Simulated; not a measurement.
# CuPbF6, r2SCAN: a self-consistent calculation at fixed positions

Program: an electronic-structure code (development build), plane waves with its own PAW datasets. The cell is a known structure type with other elements put in, at an estimated volume. It was generated, and needn't be a real material.

## Input

Lengths are in Å, energies in eV and positions fractional. Keys for the starting density, mixing and convergence are left out.

```yaml
crystal:
  lattice:
    - [2.57463154, 4.45938943, 0.0]
    - [-2.57463154, 4.45938943, 0.0]
    - [-2.57463154, 1.48645985, 4.56404268]
  atoms:
    - { symbol: Cu, position: [0.0, 0.0, 0.0] }
    - { symbol: Pb, position: [0.5, 0.0, 0.5] }
    - { symbol: F, position: [0.239, 0.859, 0.76] }
    - { symbol: F, position: [0.902, 0.479, 0.76] }
    - { symbol: F, position: [0.619, 0.142, 0.76] }
    - { symbol: F, position: [0.761, 0.141, 0.24] }
    - { symbol: F, position: [0.098, 0.521, 0.24] }
    - { symbol: F, position: [0.381, 0.858, 0.24] }
kpoints:
  mp_grid: { grid: [4, 5, 4], shift: [0.5, 0.0, 0.0] }
magnetization:
  spin_polarized: true
scf:
  occupations: { method: gaussian, width: 0.037 }
hamiltonian:
  pseudopotentials: { kind: paw }
  xc: r2scan
basis:
  ecutwfc: 500
```

## Result

- Free energy: -23408.9317 eV per cell, -2926.1165 eV per atom (its zero depends on the PAW datasets)
- Energy extrapolated to zero smearing: -23408.9310 eV per cell
- Valence electrons: 75
- k-points at the start of the run: 40
- Spin: collinear
- Total spin moment of the cell: about 1.0 μB

Electrons near each atom are the smooth valence density's integral over a sphere (radii in Å: Cu 1.40, Pb 1.40, F 0.96). The spheres may overlap, only waves up to 11 Å⁻¹ are summed, and the values aren't ionic charges. The spin moments are the program's own, from other spheres that don't overlap.

| Atom | Electrons | Spin moment, μB |
|---|---|---|
| Cu 1 | 19.13 | 0.85 |
| Pb 2 | 12.15 | -0.02 |
| F 3 | 6.74 | 0.05 |
| F 4 | 6.74 | 0.03 |
| F 5 | 6.74 | 0.03 |
| F 6 | 6.74 | 0.05 |
| F 7 | 6.74 | 0.03 |
| F 8 | 6.74 | 0.03 |

Long-wave Fourier components of the smooth valence density, as its integral over the cell times exp(-iG·r), in electrons:

| h k l | d, Å | Re | Im |
|---|---|---|---|
| 0 0 1 | 4.564 | 8.80 | 0.00 |
| 0 1 1 | 4.240 | 8.44 | 0.00 |
| 1 0 0 | 4.240 | 8.42 | 0.00 |
| 1 1 0 | 4.240 | 8.41 | 0.00 |
| 0 1 0 | 3.737 | 27.5 | 0.00 |
| 1 0 -1 | 3.737 | 27.5 | 0.00 |
| 1 1 1 | 3.737 | 27.5 | 0.00 |
| 0 1 2 | 2.715 | 17.8 | 0.00 |
| 1 0 1 | 2.715 | 17.7 | 0.00 |
| 1 1 -1 | 2.715 | 17.8 | 0.00 |
| 1 2 1 | 2.575 | 5.15 | 0.00 |
| 1 -1 -1 | 2.575 | 5.17 | 0.00 |
| 2 1 0 | 2.575 | 5.16 | 0.00 |
| 0 1 -1 | 2.334 | 5.91 | 0.00 |

This state isn't known to be the ground state.
